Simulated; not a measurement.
# W2O4, r2SCAN: a self-consistent calculation at fixed positions

Program: an electronic-structure code (development build), plane waves with its own PAW datasets. The cell is a known structure type with other elements put in, at an estimated volume. It was generated, and needn't be a real material.

## Input

Lengths are in Å, energies in eV and positions fractional. Keys for the starting density, mixing and convergence are left out.

```yaml
crystal:
  lattice:
    - [4.71539035, 0.0, 0.0]
    - [0.0, 4.71539035, 0.0]
    - [0.0, 0.0, 3.09966975]
  atoms:
    - { symbol: W, position: [0.0, 0.0, 0.0], spin: 2.0 }
    - { symbol: W, position: [0.5, 0.5, 0.5], spin: 2.0 }
    - { symbol: O, position: [0.304, 0.304, 0.0] }
    - { symbol: O, position: [0.696, 0.696, 0.0] }
    - { symbol: O, position: [0.804, 0.196, 0.5] }
    - { symbol: O, position: [0.196, 0.804, 0.5] }
kpoints:
  mp_grid: { grid: [4, 4, 6], shift: [0.5, 0.5, 0.0] }
magnetization:
  spin_polarized: true
scf:
  occupations: { method: fermi_dirac }
hamiltonian:
  pseudopotentials: { kind: paw }
  xc: r2scan
basis:
  ecutwfc: 500
```

## Result

- Free energy: -23069.5767 eV per cell, -3844.9294 eV per atom (its zero depends on the PAW datasets)
- Energy extrapolated to zero smearing: -23069.5376 eV per cell
- Valence electrons: 52
- k-points at the start of the run: 12
- Spin: collinear
- Total spin moment of the cell: about 4.0 μB

Electrons near each atom are the smooth valence density's integral over a sphere (radii in Å: W 1.40, O 0.95). The spheres may overlap, only waves up to 11 Å⁻¹ are summed, and the values aren't ionic charges. The spin moments are the program's own, from other spheres that don't overlap.

| Atom | Electrons | Spin moment, μB |
|---|---|---|
| W 1 | 12.84 | 1.00 |
| W 2 | 12.84 | 1.00 |
| O 3 | 5.85 | 0.04 |
| O 4 | 5.85 | 0.04 |
| O 5 | 5.85 | 0.04 |
| O 6 | 5.85 | 0.04 |

Long-wave Fourier components of the smooth valence density, as its integral over the cell times exp(-iG·r), in electrons:

| h k l | d, Å | Re | Im |
|---|---|---|---|
| 1 1 0 | 3.334 | 18.1 | 0.00 |
| 1 -1 0 | 3.334 | 18.1 | 0.00 |
| 0 1 1 | 2.590 | 6.77 | 0.00 |
| 0 1 -1 | 2.590 | 6.77 | 0.00 |
| 1 0 1 | 2.590 | 6.77 | 0.00 |
| 1 0 -1 | 2.590 | 6.77 | 0.00 |
| 0 2 0 | 2.358 | -0.78 | 0.00 |
| 2 0 0 | 2.358 | -0.78 | 0.00 |
| 1 1 1 | 2.270 | -12.6 | 0.00 |
| 1 1 -1 | 2.270 | -12.6 | 0.00 |
| 1 -1 1 | 2.270 | 12.6 | 0.00 |
| 1 -1 -1 | 2.270 | 12.6 | 0.00 |
| 1 2 0 | 2.109 | 7.80 | 0.00 |
| 1 -2 0 | 2.109 | -7.80 | 0.00 |

This state isn't known to be the ground state.
